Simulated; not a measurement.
# Pb4W, a composed functional: a self-consistent calculation at fixed positions

Program: an electronic-structure code (development build), plane waves with its own PAW datasets. The cell is a known structure type with other elements put in, then strained and with its atoms displaced. It was generated, and needn't be a real material.

## Input

Lengths are in Å, energies in eV and positions fractional. Keys for the starting density, mixing and convergence are left out.

```yaml
crystal:
  lattice:
    - [-0.062644, -0.118431, 4.789471]
    - [3.714829, -3.758697, 2.43972]
    - [3.987127, 3.968351, -2.540748]
  atoms:
    - { symbol: Pb, position: [0.436201, 0.781438, 0.613352] }
    - { symbol: Pb, position: [0.182707, 0.42574, 0.779383] }
    - { symbol: Pb, position: [0.586569, 0.18267, 0.390636] }
    - { symbol: Pb, position: [0.798611, 0.624482, 0.202267] }
    - { symbol: W, position: [0.016993, 0.948923, 0.0075] }
kpoints:
  mp_grid: { grid: [3, 2, 2], shift: [0, 0, 0] }
magnetization:
  spin_polarized: false
scf:
  occupations: { method: fermi_dirac }
hamiltonian:
  pseudopotentials: { kind: paw }
  xc: { exchange: pbe, correlation: pbe, exx: { coeff: 0.068 } }
basis:
  ecutwfc: 420
```

## Result

The hybrid ran on the mesh above. Its free energy and density were then corrected to a 5×4×3 mesh, by adding the change that a PBE run showed between the two meshes.

- Free energy: -58005.7814 eV per cell, -11601.1563 eV per atom (its zero depends on the PAW datasets)
- Valence electrons: 70
- k-points at the start of the run: 8
- Spin: not polarised

Electrons near each atom are the smooth valence density's integral over a sphere (radii in Å: Pb 1.40, W 1.40). The spheres may overlap, only waves up to 11 Å⁻¹ are summed, and the values aren't ionic charges.

| Atom | Electrons |
|---|---|
| Pb 1 | 12.02 |
| Pb 2 | 12.01 |
| Pb 3 | 11.96 |
| Pb 4 | 12.02 |
| W 5 | 11.94 |

Long-wave Fourier components of the smooth valence density, as its integral over the cell times exp(-iG·r), in electrons:

| h k l | d, Å | Re | Im |
|---|---|---|---|
| 0 0 1 | 5.555 | -0.53 | -0.01 |
| 0 1 0 | 5.264 | -0.51 | 7.13 |
| 1 1 -1 | 4.140 | 1.03 | 0.74 |
| 1 0 -1 | 4.107 | 1.20 | -1.03 |
| 1 1 0 | 4.019 | -3.53 | 3.75 |
| 1 0 0 | 3.961 | -0.72 | 0.57 |
| 0 1 1 | 3.846 | 0.11 | 0.31 |
| 0 1 -1 | 3.797 | 1.69 | 7.17 |
| 1 1 -2 | 2.892 | 34.9 | 0.04 |
| 1 0 -2 | 2.891 | 0.37 | 0.29 |
| 1 2 -1 | 2.778 | -2.45 | 0.54 |
| 0 0 2 | 2.778 | -3.20 | -2.10 |
| 1 1 1 | 2.771 | 3.35 | 1.75 |
| 1 2 0 | 2.749 | 31.8 | 2.00 |

This state isn't known to be the ground state.
